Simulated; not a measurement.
# Tb3InN, PBE: a self-consistent calculation at fixed positions

Program: an electronic-structure code (development build), plane waves with its own PAW datasets. The cell matches entry 1533893 of the Crystallography Open Database, at 0.993 times its volume per atom.

## Input

Lengths are in Å, energies in eV and positions fractional. Keys for the starting density, mixing and convergence are left out.

```yaml
crystal:
  lattice:
    - [4.80068183, 0.0, 0.0]
    - [0.0, 4.80068183, 0.0]
    - [0.0, 0.0, 4.80068183]
  atoms:
    - { symbol: Tb, position: [0.5, 0.5, 0.0] }
    - { symbol: Tb, position: [0.0, 0.5, 0.5] }
    - { symbol: Tb, position: [0.5, 0.0, 0.5] }
    - { symbol: In, position: [0.0, 0.0, 0.0] }
    - { symbol: "N", position: [0.5, 0.5, 0.5] }
kpoints:
  mp_grid: { grid: [4, 4, 4], shift: [0.0, 0.0, 0.0] }
magnetization:
  spin_polarized: true
scf:
  occupations: { method: fermi_dirac, width: 0.0361 }
hamiltonian:
  pseudopotentials: { kind: paw }
  xc: pbe
basis:
  ecutwfc: 420
```

## Result

- Free energy: -35817.7375 eV per cell, -7163.5475 eV per atom (its zero depends on the PAW datasets)
- Energy extrapolated to zero smearing: -35817.7170 eV per cell
- Valence electrons: 75
- k-points at the start of the run: 10
- Spin: collinear
- Total spin moment of the cell: about 17.8 μB

Electrons near each atom are the smooth valence density's integral over a sphere (radii in Å: Tb 1.40, In 1.40, N 1.02). The spheres may overlap, only waves up to 11 Å⁻¹ are summed, and the values aren't ionic charges. The spin moments are the program's own, from other spheres that don't overlap.

| Atom | Electrons | Spin moment, μB |
|---|---|---|
| Tb 1 | 16.85 | 5.78 |
| Tb 2 | 16.85 | 5.78 |
| Tb 3 | 16.85 | 5.78 |
| In 4 | 11.56 | -0.02 |
| N 5 | 4.88 | -0.01 |

Long-wave Fourier components of the smooth valence density, as its integral over the cell times exp(-iG·r), in electrons:

| h k l | d, Å | Re | Im |
|---|---|---|---|
| 0 0 1 | 4.801 | -9.15 | 0.00 |
| 0 1 0 | 4.801 | -9.15 | 0.00 |
| 1 0 0 | 4.801 | -9.15 | 0.00 |
| 0 1 1 | 3.395 | -0.38 | 0.00 |
| 0 1 -1 | 3.395 | -0.38 | 0.00 |
| 1 0 1 | 3.395 | -0.38 | 0.00 |
| 1 0 -1 | 3.395 | -0.38 | 0.00 |
| 1 1 0 | 3.395 | -0.38 | 0.00 |
| 1 -1 0 | 3.395 | -0.38 | 0.00 |
| 1 1 1 | 2.772 | 36.1 | 0.00 |
| 1 1 -1 | 2.772 | 36.1 | 0.00 |
| 1 -1 1 | 2.772 | 36.1 | 0.00 |
| 1 -1 -1 | 2.772 | 36.1 | 0.00 |
| 0 0 2 | 2.400 | 37.1 | 0.00 |

This state isn't known to be the ground state. An open f shell has many self-consistent states, and a run often ends in a higher one.
